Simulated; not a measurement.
# Cs2Cu4I6, PBE: a self-consistent calculation at fixed positions

Program: an electronic-structure code (development build), plane waves with its own PAW datasets. The cell is a slab in vacuum. It was generated, and needn't be a real material.

## Input

Lengths are in Å, energies in eV and positions fractional. Keys for the starting density, mixing and convergence are left out.

```yaml
crystal:
  lattice:
    - [5.889798, 0.0, 0.0]
    - [0.338137, -8.050386, 0.0]
    - [0.0, 0.0, 16.88919]
  atoms:
    - { symbol: Cs, position: [0.791274, 0.338972, 0.073983] }
    - { symbol: Cs, position: [0.242819, 0.704721, 0.189934] }
    - { symbol: Cu, position: [0.972671, 0.2202, 0.288842] }
    - { symbol: Cu, position: [0.55133, 0.971712, 0.432393] }
    - { symbol: Cu, position: [0.031214, 0.979291, 0.429483] }
    - { symbol: Cu, position: [0.478808, 0.247018, 0.288854] }
    - { symbol: I, position: [0.789943, 0.946282, 0.284877] }
    - { symbol: I, position: [0.242705, 0.26192, 0.41507] }
    - { symbol: I, position: [0.748873, 0.496137, 0.283282] }
    - { symbol: I, position: [0.307336, 0.707747, 0.428426] }
    - { symbol: I, position: [0.23451, 0.220606, 0.170264] }
    - { symbol: I, position: [0.711541, 0.874859, 0.091729] }
kpoints:
  mp_grid: { grid: [3, 3, 1], shift: [0.5, 0.5, 0.0] }
magnetization:
  spin_polarized: false
scf:
  occupations: { method: fermi_dirac }
  lower_state_search: "off"
hamiltonian:
  pseudopotentials: { kind: paw }
  xc: pbe
basis:
  ecutwfc: 420
```

## Result

- Free energy: -82924.1430 eV per cell, -6910.3453 eV per atom (its zero depends on the PAW datasets)
- Energy extrapolated to zero smearing: -82924.1413 eV per cell
- Valence electrons: 196
- k-points at the start of the run: 5
- Spin: not polarised

Electrons near each atom are the smooth valence density's integral over a sphere (radii in Å: Cs 1.40, Cu 1.40, I 1.40). The spheres may overlap, only waves up to 11 Å⁻¹ are summed, and the values aren't ionic charges.

| Atom | Electrons |
|---|---|
| Cs 1 | 6.69 |
| Cs 2 | 6.70 |
| Cu 3 | 18.63 |
| Cu 4 | 18.14 |
| Cu 5 | 18.22 |
| Cu 6 | 18.50 |
| I 7 | 15.10 |
| I 8 | 15.14 |
| I 9 | 15.19 |
| I 10 | 15.11 |
| I 11 | 15.26 |
| I 12 | 15.13 |

Long-wave Fourier components of the smooth valence density, as its integral over the cell times exp(-iG·r), in electrons:

| h k l | d, Å | Re | Im |
|---|---|---|---|
| 0 0 1 | 16.889 | -46.9 | -136 |
| 0 0 2 | 8.445 | -23.0 | 45.0 |
| 0 1 0 | 8.050 | 41.5 | -29.3 |
| 0 1 1 | 7.267 | -54.6 | -18.6 |
| 0 1 -1 | 7.267 | 10.8 | 21.6 |
| 1 0 0 | 5.885 | -0.68 | 2.88 |
| 0 1 2 | 5.827 | 28.5 | 52.6 |
| 0 1 -2 | 5.827 | 10.2 | 19.9 |
| 0 0 3 | 5.630 | 7.24 | -30.0 |
| 1 0 1 | 5.557 | 10.2 | 22.1 |
| 1 0 -1 | 5.557 | -5.85 | 26.6 |
| 1 1 0 | 4.849 | -13.0 | 2.14 |
| 1 0 2 | 4.828 | 3.12 | -18.4 |
| 1 0 -2 | 4.828 | -17.3 | -17.4 |

This state isn't known to be the ground state.
